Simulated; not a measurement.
# CdAg2I4, PBE: a self-consistent calculation at fixed positions

Program: an electronic-structure code (development build), plane waves with its own PAW datasets. The cell is a known structure type with other elements put in, then strained and with its atoms displaced. It was generated, and needn't be a real material.

## Input

Lengths are in Å, energies in eV and positions fractional. Keys for the starting density, mixing and convergence are left out.

```yaml
crystal:
  lattice:
    - [0.082682, 6.46451, -0.0536]
    - [6.389669, 0.082682, 0.020284]
    - [3.215893, 3.327192, -6.493191]
  atoms:
    - { symbol: Cd, position: [0.018641, 0.009053, 0.00377] }
    - { symbol: Ag, position: [0.526028, 0.538612, 0.970682] }
    - { symbol: I, position: [0.39201, 0.391015, 0.693464] }
    - { symbol: I, position: [0.623058, 0.114853, 0.25949] }
    - { symbol: I, position: [0.810746, 0.841691, 0.76864] }
    - { symbol: I, position: [0.124514, 0.645831, 0.276398] }
    - { symbol: Ag, position: [0.754988, 0.195935, 0.503322] }
kpoints:
  mp_grid: { grid: [3, 3, 3], shift: [0.0, 0.0, 0.0] }
magnetization:
  spin_polarized: false
scf:
  occupations: { method: fermi_dirac }
  lower_state_search: "off"
hamiltonian:
  pseudopotentials: { kind: paw }
  xc: pbe
basis:
  ecutwfc: 420
```

## Result

- Free energy: -53487.9857 eV per cell, -7641.1408 eV per atom (its zero depends on the PAW datasets)
- Energy extrapolated to zero smearing: -53487.9856 eV per cell
- Valence electrons: 126
- k-points at the start of the run: 14
- Spin: not polarised

Electrons near each atom are the smooth valence density's integral over a sphere (radii in Å: Cd 1.40, Ag 1.40, I 1.40). The spheres may overlap, only waves up to 11 Å⁻¹ are summed, and the values aren't ionic charges.

| Atom | Electrons |
|---|---|
| Cd 1 | 18.62 |
| Ag 2 | 18.31 |
| I 3 | 15.09 |
| I 4 | 15.13 |
| I 5 | 15.45 |
| I 6 | 15.09 |
| Ag 7 | 18.13 |

Long-wave Fourier components of the smooth valence density, as the integral over the cell of the density times exp(-iG·r), in electrons:

| h k l | d, Å | Re | Im |
|---|---|---|---|
| 0 0 1 | 6.476 | 10.9 | 2.30 |
| 1 0 1 | 5.821 | -1.59 | -18.8 |
| 1 0 0 | 5.744 | -4.54 | 21.7 |
| 0 1 0 | 5.744 | 5.57 | -7.79 |
| 0 1 1 | 5.714 | -0.52 | 13.9 |
| 1 1 1 | 4.603 | 17.5 | -23.2 |
| 1 -1 0 | 4.486 | 17.1 | 7.28 |
| 1 1 2 | 3.764 | 47.6 | -44.4 |
| 1 1 0 | 3.739 | 38.1 | 41.1 |
| 1 -1 1 | 3.716 | 38.9 | 43.7 |
| 1 -1 -1 | 3.660 | 45.6 | -52.1 |
| 1 0 2 | 3.618 | -0.56 | 12.1 |
| 0 1 -1 | 3.588 | 2.82 | 25.1 |
| 0 1 2 | 3.566 | -5.39 | -15.7 |

This state isn't known to be the ground state.
